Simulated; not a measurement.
# Al4Sr2Se6, PBE with spin-orbit coupling: a self-consistent calculation at fixed positions

Program: an electronic-structure code (development build), plane waves with its own PAW datasets. The cell is a known structure type with other elements put in, at an estimated volume. It was generated, and needn't be a real material.

## Input

Lengths are in Å, energies in eV and positions fractional. Keys for the starting density, mixing and convergence are left out.

```yaml
crystal:
  lattice:
    - [6.886471, 0.0, 0.0]
    - [3.443236, -5.97159, 0.0]
    - [2.326862, 0.0, -6.83121]
  atoms:
    - { symbol: Al, position: [0.0, 0.0, 0.0] }
    - { symbol: Al, position: [0.1571, 0.6858, 0.5] }
    - { symbol: Al, position: [0.8429, 0.3142, 0.5] }
    - { symbol: Sr, position: [0.66845, 0.6631, 0.0] }
    - { symbol: Sr, position: [0.33155, 0.3369, 0.0] }
    - { symbol: Al, position: [0.5, 0.0, 0.5] }
    - { symbol: Se, position: [0.92427, 0.6392, 0.22441] }
    - { symbol: Se, position: [0.43653, 0.6392, 0.77559] }
    - { symbol: Se, position: [0.07573, 0.3608, 0.77559] }
    - { symbol: Se, position: [0.56347, 0.3608, 0.22441] }
    - { symbol: Se, position: [0.28513, 0.0, 0.22275] }
    - { symbol: Se, position: [0.71487, 0.0, 0.77725] }
kpoints:
  mp_grid: { grid: [3, 3, 3], shift: [0.0, 0.0, 0.5] }
magnetization:
  noncollinear: true
  spin_orbit: true
scf:
  occupations: { method: fermi_dirac }
hamiltonian:
  pseudopotentials: { kind: paw_fr }
  xc: pbe
basis:
  ecutwfc: 420
```

## Result

- Free energy: -42059.6589 eV per cell, -3504.9716 eV per atom (its zero depends on the PAW datasets)
- Energy extrapolated to zero smearing: -42059.5732 eV per cell
- Valence electrons: 128
- k-points at the start of the run: 10
- Spin: spinor wavefunctions, with every site's spin moment under 0.01 μB

Electrons near each atom are the smooth valence density's integral over a sphere (radii in Å: Al 1.40, Sr 1.40, Se 1.40). The spheres may overlap, only waves up to 11 Å⁻¹ are summed, and the values aren't ionic charges.

| Atom | Electrons |
|---|---|
| Al 1 | 1.61 |
| Al 2 | 1.59 |
| Al 3 | 1.59 |
| Sr 4 | 8.50 |
| Sr 5 | 8.50 |
| Al 6 | 1.59 |
| Se 7 | 15.09 |
| Se 8 | 15.09 |
| Se 9 | 15.09 |
| Se 10 | 15.09 |
| Se 11 | 15.08 |
| Se 12 | 15.08 |

Long-wave Fourier components of the smooth valence density, as its integral over the cell times exp(-iG·r), in electrons:

| h k l | d, Å | Re | Im |
|---|---|---|---|
| 0 0 1 | 6.831 | 26.9 | 0.00 |
| 0 1 0 | 5.972 | -14.1 | 0.00 |
| 1 0 0 | 5.722 | -12.8 | 0.00 |
| 1 1 0 | 5.722 | -12.8 | 0.00 |
| 1 0 1 | 5.165 | -10.4 | 0.00 |
| 1 1 1 | 5.165 | -10.4 | 0.00 |
| 0 1 1 | 4.496 | -6.92 | 0.00 |
| 0 1 -1 | 4.496 | -6.92 | 0.00 |
| 1 0 -1 | 3.879 | -2.97 | 0.00 |
| 1 1 -1 | 3.879 | -2.97 | 0.00 |
| 0 0 2 | 3.416 | -53.5 | 0.00 |
| 2 1 1 | 3.398 | 4.53 | 0.00 |
| 1 2 0 | 3.398 | 5.97 | 0.00 |
| 1 -1 0 | 3.398 | 5.97 | 0.00 |

This state isn't known to be the ground state.
